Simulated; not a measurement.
# Ga2Na2As4K4, PBE: a self-consistent calculation at fixed positions

Program: an electronic-structure code (development build), plane waves with its own PAW datasets. The cell is strained, with displaced atoms. It was generated, and needn't be a real material.

## Input

Lengths are in Å, energies in eV and positions fractional. Keys for the starting density, mixing and convergence are left out.

```yaml
crystal:
  lattice:
    - [0.025247, 0.012753, 6.481265]
    - [6.653193, 0.018546, 0.025859]
    - [3.334368, 7.375045, -3.213338]
  atoms:
    - { symbol: Ga, position: [0.758184, 0.494743, 0.000306] }
    - { symbol: Ga, position: [0.260425, 0.490781, 0.001276] }
    - { symbol: Na, position: [0.250225, 0.000529, 0.016705] }
    - { symbol: Na, position: [0.742769, 0.009271, 0.984338] }
    - { symbol: As, position: [0.579916, 0.588802, 0.187329] }
    - { symbol: As, position: [0.413695, 0.389872, 0.808944] }
    - { symbol: As, position: [0.882354, 0.796276, 0.797904] }
    - { symbol: As, position: [0.067291, 0.188996, 0.198354] }
    - { symbol: K, position: [0.820006, 0.402915, 0.657785] }
    - { symbol: K, position: [0.171774, 0.59419, 0.346646] }
    - { symbol: K, position: [0.68279, 0.075155, 0.332649] }
    - { symbol: K, position: [0.336956, 0.918338, 0.650997] }
kpoints:
  mp_grid: { grid: [3, 3, 3], shift: [0.0, 0.5, 0.0] }
magnetization:
  spin_polarized: false
scf:
  occupations: { method: fermi_dirac }
  lower_state_search: "off"
hamiltonian:
  pseudopotentials: { kind: paw }
  xc: pbe
basis:
  ecutwfc: 420
```

## Result

- Free energy: -36120.1093 eV per cell, -3010.0091 eV per atom (its zero depends on the PAW datasets)
- Energy extrapolated to zero smearing: -36120.1088 eV per cell
- Valence electrons: 140
- k-points at the start of the run: 14
- Spin: not polarised

Electrons near each atom are the smooth valence density's integral over a sphere (radii in Å: Ga 1.40, Na 1.40, As 1.40, K 1.40). The spheres may overlap, only waves up to 11 Å⁻¹ are summed, and the values aren't ionic charges.

| Atom | Electrons |
|---|---|
| Ga 1 | 12.16 |
| Ga 2 | 12.03 |
| Na 3 | 8.35 |
| Na 4 | 8.39 |
| As 5 | 14.16 |
| As 6 | 14.14 |
| As 7 | 14.09 |
| As 8 | 14.12 |
| K 9 | 7.85 |
| K 10 | 7.84 |
| K 11 | 7.88 |
| K 12 | 7.86 |

Long-wave Fourier components of the smooth valence density, as its integral over the cell times exp(-iG·r), in electrons:

| h k l | d, Å | Re | Im |
|---|---|---|---|
| 0 0 1 | 7.372 | 42.6 | -0.25 |
| 0 1 1 | 6.077 | -21.3 | -3.24 |
| 0 1 0 | 6.052 | -19.2 | -2.47 |
| 1 0 0 | 5.942 | -1.90 | 3.70 |
| 1 0 -1 | 5.925 | 0.76 | 4.06 |
| 1 1 0 | 4.660 | 6.26 | -0.26 |
| 1 -1 -1 | 4.625 | 0.57 | -1.14 |
| 0 1 2 | 3.963 | -3.76 | -0.34 |
| 1 1 1 | 3.951 | -21.4 | -6.41 |
| 0 1 -1 | 3.943 | -3.06 | -1.67 |
| 1 1 -1 | 3.928 | 23.3 | 6.08 |
| 1 0 1 | 3.923 | -4.83 | -1.27 |
| 1 -1 -2 | 3.919 | -19.8 | -2.20 |
| 1 -1 0 | 3.916 | 20.9 | 1.60 |

This state isn't known to be the ground state.
